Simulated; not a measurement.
# MnSe, PBE: a self-consistent calculation at fixed positions

Program: an electronic-structure code (development build), plane waves with its own PAW datasets. The cell matches entry 1010116 of the Crystallography Open Database, at 0.998 times its volume per atom.

## Input

Lengths are in Å, energies in eV and positions fractional. Keys for the starting density, mixing and convergence are left out.

```yaml
crystal:
  lattice:
    - [0.0, 2.717703, 2.717703]
    - [2.717703, 0.0, 2.717703]
    - [2.717703, 2.717703, 0.0]
  atoms:
    - { symbol: Mn, position: [0.0, 0.0, 0.0] }
    - { symbol: Se, position: [0.5, 0.5, 0.5] }
kpoints:
  mp_grid: { grid: [6, 6, 6], shift: [0.0, 0.0, 0.0] }
magnetization:
  spin_polarized: false
scf:
  occupations: { method: fermi_dirac }
  lower_state_search: "off"
hamiltonian:
  pseudopotentials: { kind: paw }
  xc: pbe
basis:
  ecutwfc: 420
```

## Result

- Free energy: -9366.4575 eV per cell, -4683.2288 eV per atom (its zero depends on the PAW datasets)
- Energy extrapolated to zero smearing: -9366.3167 eV per cell
- Valence electrons: 31
- k-points at the start of the run: 16
- Spin: not polarised

Electrons near each atom are the smooth valence density's integral over a sphere (radii in Å: Mn 1.40, Se 1.40). The spheres may overlap, only waves up to 11 Å⁻¹ are summed, and the values aren't ionic charges.

| Atom | Electrons |
|---|---|
| Mn 1 | 14.09 |
| Se 2 | 14.97 |

Long-wave Fourier components of the smooth valence density, as its integral over the cell times exp(-iG·r), in electrons:

| h k l | d, Å | Re | Im |
|---|---|---|---|
| 0 1 0 | 3.138 | -0.52 | 0.00 |
| 1 0 0 | 3.138 | -0.52 | 0.00 |
| 1 1 1 | 3.138 | -0.52 | 0.00 |
| 0 0 1 | 3.138 | -0.52 | 0.00 |
| 0 1 1 | 2.718 | 19.8 | 0.00 |
| 1 0 1 | 2.718 | 19.8 | 0.00 |
| 1 1 0 | 2.718 | 19.8 | 0.00 |
| 1 -1 0 | 1.922 | 14.7 | 0.00 |
| 1 2 1 | 1.922 | 14.7 | 0.00 |
| 2 1 1 | 1.922 | 14.7 | 0.00 |
| 0 1 -1 | 1.922 | 14.7 | 0.00 |
| 1 0 -1 | 1.922 | 14.7 | 0.00 |
| 1 1 2 | 1.922 | 14.7 | 0.00 |
| 0 2 1 | 1.639 | -0.25 | 0.00 |

This state isn't known to be the ground state.
